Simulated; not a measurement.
# Pd2Ba2Sb2, a composed functional: a self-consistent calculation at fixed positions

Program: an electronic-structure code (development build), plane waves with its own PAW datasets. The cell is a known structure type with other elements put in, then strained and with its atoms displaced. It was generated, and needn't be a real material.

## Input

Lengths are in Å, energies in eV and positions fractional. Keys for the starting density, mixing and convergence are left out.

```yaml
crystal:
  lattice:
    - [4.843302, 0.029935, -0.006051]
    - [-2.395726, 4.152871, -0.040041]
    - [-0.011854, -0.097424, 9.450516]
  atoms:
    - { symbol: Pd, position: [0.002747, 0.998233, 0.997487] }
    - { symbol: Pd, position: [0.006197, 0.003068, 0.499356] }
    - { symbol: Ba, position: [0.326799, 0.684908, 0.246377] }
    - { symbol: Ba, position: [0.682388, 0.335976, 0.753797] }
    - { symbol: Sb, position: [0.333867, 0.669945, 0.7481] }
    - { symbol: Sb, position: [0.685633, 0.34592, 0.252087] }
kpoints:
  mp_grid: { grid: [3, 3, 1], shift: [0, 0, 0] }
magnetization:
  spin_polarized: false
scf:
  occupations: { method: cold, width: 0.0199 }
hamiltonian:
  pseudopotentials: { kind: paw }
  xc:
    exchange: pbe
    correlation: pbe
    exx: [{ coeff: 0.231, omega: 0.843 }, { coeff: 0.094 }]
basis:
  ecutwfc: 420
```

## Result

The hybrid ran on the mesh above. Its free energy and density were then corrected to a 4×4×2 mesh, by adding the change that a PBE run showed between the two meshes.

- Free energy: -38827.7585 eV per cell, -6471.2931 eV per atom (its zero depends on the PAW datasets)
- Valence electrons: 86
- k-points at the start of the run: 5
- Spin: not polarised

Electrons near each atom are the smooth valence density's integral over a sphere (radii in Å: Pd 1.40, Ba 1.40, Sb 1.40). The spheres may overlap, only waves up to 11 Å⁻¹ are summed, and the values aren't ionic charges.

| Atom | Electrons |
|---|---|
| Pd 1 | 17.03 |
| Pd 2 | 17.01 |
| Ba 3 | 7.61 |
| Ba 4 | 7.60 |
| Sb 5 | 13.28 |
| Sb 6 | 13.28 |

Long-wave Fourier components of the smooth valence density, as its integral over the cell times exp(-iG·r), in electrons:

| h k l | d, Å | Re | Im |
|---|---|---|---|
| 0 0 1 | 9.449 | 0.05 | 0.20 |
| 0 0 2 | 4.724 | -6.05 | 0.64 |
| 1 0 0 | 4.210 | 13.9 | -0.04 |
| 0 1 0 | 4.167 | 12.0 | 0.80 |
| 1 -1 0 | 4.165 | 10.5 | -0.79 |
| 1 0 -1 | 3.863 | -10.1 | 1.04 |
| 0 1 -1 | 3.842 | 9.35 | -0.06 |
| 1 0 1 | 3.828 | 10.1 | -0.46 |
| 1 -1 1 | 3.823 | -10.2 | 0.54 |
| 1 -1 -1 | 3.800 | 10.2 | -0.77 |
| 0 1 1 | 3.784 | -9.31 | 0.91 |
| 1 0 -2 | 3.163 | 36.7 | -1.80 |
| 0 1 -2 | 3.158 | 36.7 | -1.22 |
| 0 0 3 | 3.150 | 0.14 | 0.43 |

This state isn't known to be the ground state.
